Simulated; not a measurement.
# Tl2Br6, PBE: a self-consistent calculation at fixed positions

Program: an electronic-structure code (development build), plane waves with its own PAW datasets. The cell is a known structure type with other elements put in, at an estimated volume. It was generated, and needn't be a real material.

## Input

Lengths are in Å, energies in eV and positions fractional. Keys for the starting density, mixing and convergence are left out.

```yaml
crystal:
  lattice:
    - [3.534255, 6.101109, 0.0]
    - [3.534255, -6.101109, 0.0]
    - [2.336504, 0.0, -6.134437]
  atoms:
    - { symbol: Tl, position: [0.1662, 0.8338, 0.0] }
    - { symbol: Tl, position: [0.8338, 0.1662, 0.0] }
    - { symbol: Br, position: [0.2199, 0.2199, 0.7525] }
    - { symbol: Br, position: [0.7801, 0.7801, 0.2475] }
    - { symbol: Br, position: [0.4187, 0.0635, 0.2463] }
    - { symbol: Br, position: [0.9365, 0.5813, 0.7537] }
    - { symbol: Br, position: [0.5813, 0.9365, 0.7537] }
    - { symbol: Br, position: [0.0635, 0.4187, 0.2463] }
kpoints:
  mp_grid: { grid: [3, 3, 3], shift: [0.5, 0.5, 0.0] }
magnetization:
  spin_polarized: false
scf:
  occupations: { method: fermi_dirac }
  lower_state_search: "off"
hamiltonian:
  pseudopotentials: { kind: paw }
  xc: pbe
basis:
  ecutwfc: 420
```

## Result

- Free energy: -39590.8753 eV per cell, -4948.8594 eV per atom (its zero depends on the PAW datasets)
- Energy extrapolated to zero smearing: -39590.8751 eV per cell
- Valence electrons: 68
- k-points at the start of the run: 10
- Spin: not polarised

Electrons near each atom are the smooth valence density's integral over a sphere (radii in Å: Tl 1.40, Br 1.40). The spheres may overlap, only waves up to 11 Å⁻¹ are summed, and the values aren't ionic charges.

| Atom | Electrons |
|---|---|
| Tl 1 | 11.21 |
| Tl 2 | 11.21 |
| Br 3 | 6.05 |
| Br 4 | 6.05 |
| Br 5 | 6.04 |
| Br 6 | 6.04 |
| Br 7 | 6.04 |
| Br 8 | 6.04 |

Long-wave Fourier components of the smooth valence density, as the integral over the cell of the density times exp(-iG·r), in electrons:

| h k l | d, Å | Re | Im |
|---|---|---|---|
| 0 0 1 | 6.134 | 22.3 | 0.00 |
| 1 -1 0 | 6.101 | -13.2 | 0.00 |
| 0 1 0 | 5.809 | 13.2 | 0.00 |
| 1 0 0 | 5.809 | 13.2 | 0.00 |
| 0 1 1 | 5.087 | 11.1 | 0.00 |
| 1 0 1 | 5.087 | 11.1 | 0.00 |
| 1 -1 1 | 4.326 | -9.12 | 0.00 |
| 1 -1 -1 | 4.326 | -9.12 | 0.00 |
| 0 1 -1 | 3.682 | 7.45 | 0.00 |
| 1 0 -1 | 3.682 | 7.45 | 0.00 |
| 1 1 1 | 3.469 | 16.2 | 0.00 |
| 1 -2 0 | 3.463 | -15.1 | 0.00 |
| 2 -1 0 | 3.463 | -15.1 | 0.00 |
| 1 1 0 | 3.303 | -4.40 | 0.00 |

This state isn't known to be the ground state.
